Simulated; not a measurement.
# Sn2B2N2, a composed functional: a self-consistent calculation at fixed positions

Program: an electronic-structure code (development build), plane waves with its own PAW datasets. The cell is a known structure type with other elements put in, at an estimated volume. It was generated, and needn't be a real material.

## Input

Lengths are in Å, energies in eV and positions fractional. Keys for the starting density, mixing and convergence are left out.

```yaml
crystal:
  lattice:
    - [3.608863, 0.0, 0.0]
    - [1.804432, -5.952848, 0.0]
    - [0.0, 0.0, -3.347442]
  atoms:
    - { symbol: Sn, position: [0.1386, 0.7228, 0.75] }
    - { symbol: Sn, position: [0.8614, 0.2772, 0.25] }
    - { symbol: B, position: [0.4624, 0.0752, 0.75] }
    - { symbol: B, position: [0.5376, 0.9248, 0.25] }
    - { symbol: "N", position: [0.3357, 0.3286, 0.75] }
    - { symbol: "N", position: [0.6643, 0.6714, 0.25] }
kpoints:
  mp_grid: { grid: [5, 3, 5], shift: [0.5, 0.5, 0.0] }
magnetization:
  spin_polarized: false
scf:
  occupations: { method: cold, width: 0.0115 }
  lower_state_search: "off"
hamiltonian:
  pseudopotentials: { kind: paw }
  xc: { exchange: r2scan, correlation: pbesol }
basis:
  ecutwfc: 500
```

## Result

- Free energy: -13178.5121 eV per cell, -2196.4187 eV per atom (its zero depends on the PAW datasets)
- Energy extrapolated to zero smearing: -13178.5120 eV per cell
- Valence electrons: 44
- k-points at the start of the run: 24
- Spin: not polarised

Electrons near each atom are the smooth valence density's integral over a sphere (radii in Å: Sn 1.40, B 1.15, N 1.02). The spheres may overlap, only waves up to 11 Å⁻¹ are summed, and the values aren't ionic charges.

| Atom | Electrons |
|---|---|
| Sn 1 | 12.16 |
| Sn 2 | 12.16 |
| B 3 | 3.31 |
| B 4 | 3.31 |
| N 5 | 5.03 |
| N 6 | 5.03 |

Long-wave Fourier components of the smooth valence density, as its integral over the cell times exp(-iG·r), in electrons:

| h k l | d, Å | Re | Im |
|---|---|---|---|
| 0 1 0 | 5.953 | -3.95 | 0.00 |
| 1 0 0 | 3.454 | 4.51 | 0.00 |
| 1 1 0 | 3.454 | 4.52 | 0.00 |
| 0 2 0 | 2.976 | -17.2 | 0.00 |
| 0 1 1 | 2.918 | -8.67 | 0.00 |
| 0 1 -1 | 2.918 | 8.67 | 0.00 |
| 1 2 0 | 2.670 | -8.04 | 0.00 |
| 1 -1 0 | 2.670 | -8.05 | 0.00 |
| 1 0 1 | 2.404 | 15.2 | 0.00 |
| 1 0 -1 | 2.404 | -15.2 | 0.00 |
| 1 1 1 | 2.404 | -15.2 | 0.00 |
| 1 1 -1 | 2.404 | 15.2 | 0.00 |
| 0 2 1 | 2.224 | 0.67 | 0.00 |
| 0 2 -1 | 2.224 | -0.67 | 0.00 |

This state isn't known to be the ground state.
